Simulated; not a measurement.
# Bi4Cl4S4, a composed functional: a self-consistent calculation at fixed positions

Program: an electronic-structure code (development build), plane waves with its own PAW datasets. The cell is a slab in vacuum. It was generated, and needn't be a real material.

## Input

Lengths are in Å, energies in eV and positions fractional. Keys for the starting density, mixing and convergence are left out.

```yaml
crystal:
  lattice:
    - [4.113765, 0.0, 0.0]
    - [0.467369, 7.960968, 0.0]
    - [0.0, 0.0, 26.13208283]
  atoms:
    - { symbol: Bi, position: [0.291111, 0.154808, 0.65434158] }
    - { symbol: Bi, position: [0.7158, 0.86625, 0.53707189] }
    - { symbol: Bi, position: [0.271536, 0.643908, 0.34458616] }
    - { symbol: Bi, position: [0.813701, 0.3572, 0.46441741] }
    - { symbol: Cl, position: [0.261533, 0.524152, 0.52381741] }
    - { symbol: Cl, position: [0.770985, 0.501564, 0.67472933] }
    - { symbol: Cl, position: [0.291741, 0.015599, 0.48394491] }
    - { symbol: Cl, position: [0.741998, 0.01586, 0.32527067] }
    - { symbol: S, position: [0.200143, 0.769526, 0.61645743] }
    - { symbol: S, position: [0.699484, 0.20511, 0.58613057] }
    - { symbol: S, position: [0.205576, 0.302997, 0.39508702] }
    - { symbol: S, position: [0.795818, 0.722299, 0.42197638] }
kpoints:
  mp_grid: { grid: [5, 3, 1], shift: [0.5, 0.0, 0.0] }
magnetization:
  spin_polarized: false
scf:
  occupations: { method: methfessel_paxton, width: 0.0144 }
  lower_state_search: "off"
hamiltonian:
  pseudopotentials: { kind: paw }
  xc: { exchange: { pbe: 0.33, rpbe: 0.67 }, correlation: pbesol }
efield:
  axis: 3
  dipole_correction: true
basis:
  ecutwfc: 420
```

## Result

- Free energy: -57664.2908 eV per cell, -4805.3576 eV per atom (its zero depends on the PAW datasets)
- Energy extrapolated to zero smearing: -57664.2908 eV per cell
- Valence electrons: 112
- k-points at the start of the run: 8
- Spin: not polarised

Electrons near each atom are the smooth valence density's integral over a sphere (radii in Å: Bi 1.40, Cl 1.28, S 1.32). The spheres may overlap, only waves up to 11 Å⁻¹ are summed, and the values aren't ionic charges.

| Atom | Electrons |
|---|---|
| Bi 1 | 12.55 |
| Bi 2 | 12.57 |
| Bi 3 | 12.47 |
| Bi 4 | 12.61 |
| Cl 5 | 6.17 |
| Cl 6 | 6.05 |
| Cl 7 | 6.25 |
| Cl 8 | 6.05 |
| S 9 | 4.96 |
| S 10 | 5.17 |
| S 11 | 5.19 |
| S 12 | 5.02 |

Long-wave Fourier components of the smooth valence density, as the integral over the cell of the density times exp(-iG·r), in electrons:

| h k l | d, Å | Re | Im |
|---|---|---|---|
| 0 0 1 | 26.132 | -85.0 | 1.02 |
| 0 0 2 | 13.066 | 28.2 | -1.41 |
| 0 0 3 | 8.711 | 11.5 | 0.89 |
| 0 1 0 | 7.961 | -0.65 | -0.83 |
| 0 1 1 | 7.615 | 10.6 | 6.54 |
| 0 1 -1 | 7.615 | -10.2 | -5.44 |
| 0 1 2 | 6.798 | -7.50 | -12.2 |
| 0 1 -2 | 6.798 | 8.93 | 12.3 |
| 0 0 4 | 6.533 | -10.6 | 0.27 |
| 0 1 3 | 5.877 | -7.84 | 14.7 |
| 0 1 -3 | 5.877 | 5.19 | -15.6 |
| 0 0 5 | 5.226 | -13.6 | -1.26 |
| 0 1 4 | 5.050 | 22.9 | -10.3 |
| 0 1 -4 | 5.050 | -20.4 | 11.2 |

This state isn't known to be the ground state.
